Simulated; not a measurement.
# Ir6Hf2, PBE: a self-consistent calculation at fixed positions

Program: an electronic-structure code (development build), plane waves with its own PAW datasets. The cell is strained, with displaced atoms. It was generated, and needn't be a real material.

## Input

Lengths are in Å, energies in eV and positions fractional. Keys for the starting density, mixing and convergence are left out.

```yaml
crystal:
  lattice:
    - [3.765482, 0.096753, -3.6018]
    - [0.075859, 3.895335, -0.020895]
    - [4.13552, 0.054964, 3.971839]
  atoms:
    - { symbol: Ir, position: [0.264072, 0.524904, 0.751022] }
    - { symbol: Ir, position: [0.762941, 0.516291, 0.25336] }
    - { symbol: Ir, position: [0.996827, 0.990436, 0.495566] }
    - { symbol: Ir, position: [0.481079, 0.004862, 0.996893] }
    - { symbol: Ir, position: [0.247616, 0.494292, 0.263625] }
    - { symbol: Ir, position: [0.749234, 0.48799, 0.750972] }
    - { symbol: Hf, position: [0.000428, 0.003863, 0.997682] }
    - { symbol: Hf, position: [0.482396, 0.014807, 0.51524] }
kpoints:
  mp_grid: { grid: [4, 5, 3], shift: [0.5, 0.0, 0.5] }
magnetization:
  spin_polarized: false
scf:
  occupations: { method: fermi_dirac }
  lower_state_search: "off"
hamiltonian:
  pseudopotentials: { kind: paw }
  xc: pbe
basis:
  ecutwfc: 420
```

## Result

- Free energy: -103058.4743 eV per cell, -12882.3093 eV per atom (its zero depends on the PAW datasets)
- Energy extrapolated to zero smearing: -103058.3791 eV per cell
- Valence electrons: 154
- k-points at the start of the run: 30
- Spin: not polarised

Electrons near each atom are the smooth valence density's integral over a sphere (radii in Å: Ir 1.40, Hf 1.40). The spheres may overlap, only waves up to 11 Å⁻¹ are summed, and the values aren't ionic charges.

| Atom | Electrons |
|---|---|
| Ir 1 | 16.45 |
| Ir 2 | 16.29 |
| Ir 3 | 16.38 |
| Ir 4 | 16.34 |
| Ir 5 | 16.37 |
| Ir 6 | 16.33 |
| Hf 7 | 24.56 |
| Hf 8 | 24.63 |

Long-wave Fourier components of the smooth valence density, as its integral over the cell times exp(-iG·r), in electrons:

| h k l | d, Å | Re | Im |
|---|---|---|---|
| 0 0 1 | 5.728 | -1.27 | 2.46 |
| 1 0 0 | 5.204 | 0.26 | -3.91 |
| 1 0 1 | 3.934 | 15.9 | -3.29 |
| 0 1 0 | 3.893 | 16.0 | -0.21 |
| 1 0 -1 | 3.774 | 15.4 | 5.70 |
| 0 1 1 | 3.248 | 1.22 | 2.29 |
| 0 1 -1 | 3.192 | 1.12 | -1.67 |
| 1 1 0 | 3.172 | 0.94 | -1.04 |
| 1 -1 0 | 3.065 | -0.53 | -5.15 |
| 0 0 2 | 2.864 | 14.6 | 0.42 |
| 1 1 1 | 2.824 | 15.2 | 1.07 |
| 1 1 -1 | 2.728 | 14.2 | -5.53 |
| 1 -1 1 | 2.714 | 14.5 | -1.29 |
| 1 -1 -1 | 2.691 | 13.9 | 5.38 |

This state isn't known to be the ground state.
